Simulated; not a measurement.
# Ir3B2, PBE: a self-consistent calculation at fixed positions

Program: an electronic-structure code (development build), plane waves with its own PAW datasets. The cell is a crystal's, with a point defect. It was generated, and needn't be a real material.

## Input

Lengths are in Å, energies in eV and positions fractional. Keys for the starting density, mixing and convergence are left out.

```yaml
crystal:
  lattice:
    - [2.596377, 4.645791, -0.026752]
    - [-2.684028, 4.696397, -0.0463]
    - [0.011588, -0.025001, 3.04946]
  atoms:
    - { symbol: Ir, position: [0.484124, 0.45356, 0.500373] }
    - { symbol: Ir, position: [0.489426, 0.015943, 0.522441] }
    - { symbol: Ir, position: [0.994017, 0.50442, 0.501852] }
    - { symbol: B, position: [0.336061, 0.317747, 0.009426] }
    - { symbol: B, position: [0.686433, 0.649337, 0.975784] }
kpoints:
  mp_grid: { grid: [4, 4, 6], shift: [0.0, 0.0, 0.0] }
magnetization:
  spin_polarized: false
scf:
  occupations: { method: fermi_dirac }
  lower_state_search: "off"
hamiltonian:
  pseudopotentials: { kind: paw }
  xc: pbe
basis:
  ecutwfc: 420
```

## Result

- Free energy: -36114.7497 eV per cell, -7222.9499 eV per atom (its zero depends on the PAW datasets)
- Energy extrapolated to zero smearing: -36114.6816 eV per cell
- Valence electrons: 57
- k-points at the start of the run: 52
- Spin: not polarised

Electrons near each atom are the smooth valence density's integral over a sphere (radii in Å: Ir 1.40, B 1.15). The spheres may overlap, only waves up to 11 Å⁻¹ are summed, and the values aren't ionic charges.

| Atom | Electrons |
|---|---|
| Ir 1 | 16.48 |
| Ir 2 | 16.46 |
| Ir 3 | 16.47 |
| B 4 | 3.79 |
| B 5 | 3.15 |

Long-wave Fourier components of the smooth valence density, as its integral over the cell times exp(-iG·r), in electrons:

| h k l | d, Å | Re | Im |
|---|---|---|---|
| 1 1 0 | 4.670 | -16.6 | 5.43 |
| 0 1 0 | 4.634 | -14.9 | -5.09 |
| 1 0 0 | 4.559 | -14.9 | -1.62 |
| 0 0 1 | 3.049 | -27.3 | 1.72 |
| 1 2 0 | 2.704 | -4.62 | -4.30 |
| 2 1 0 | 2.660 | -5.52 | -4.55 |
| 1 -1 0 | 2.640 | -6.56 | -4.11 |
| 1 1 -1 | 2.572 | 7.64 | -2.12 |
| 0 1 -1 | 2.564 | 7.14 | 1.89 |
| 1 0 -1 | 2.536 | 7.28 | 2.19 |
| 1 1 1 | 2.535 | 7.83 | -4.70 |
| 1 0 1 | 2.533 | 6.99 | -0.04 |
| 0 1 1 | 2.531 | 6.89 | 3.81 |
| 2 2 0 | 2.335 | 19.0 | 4.91 |

This state isn't known to be the ground state.
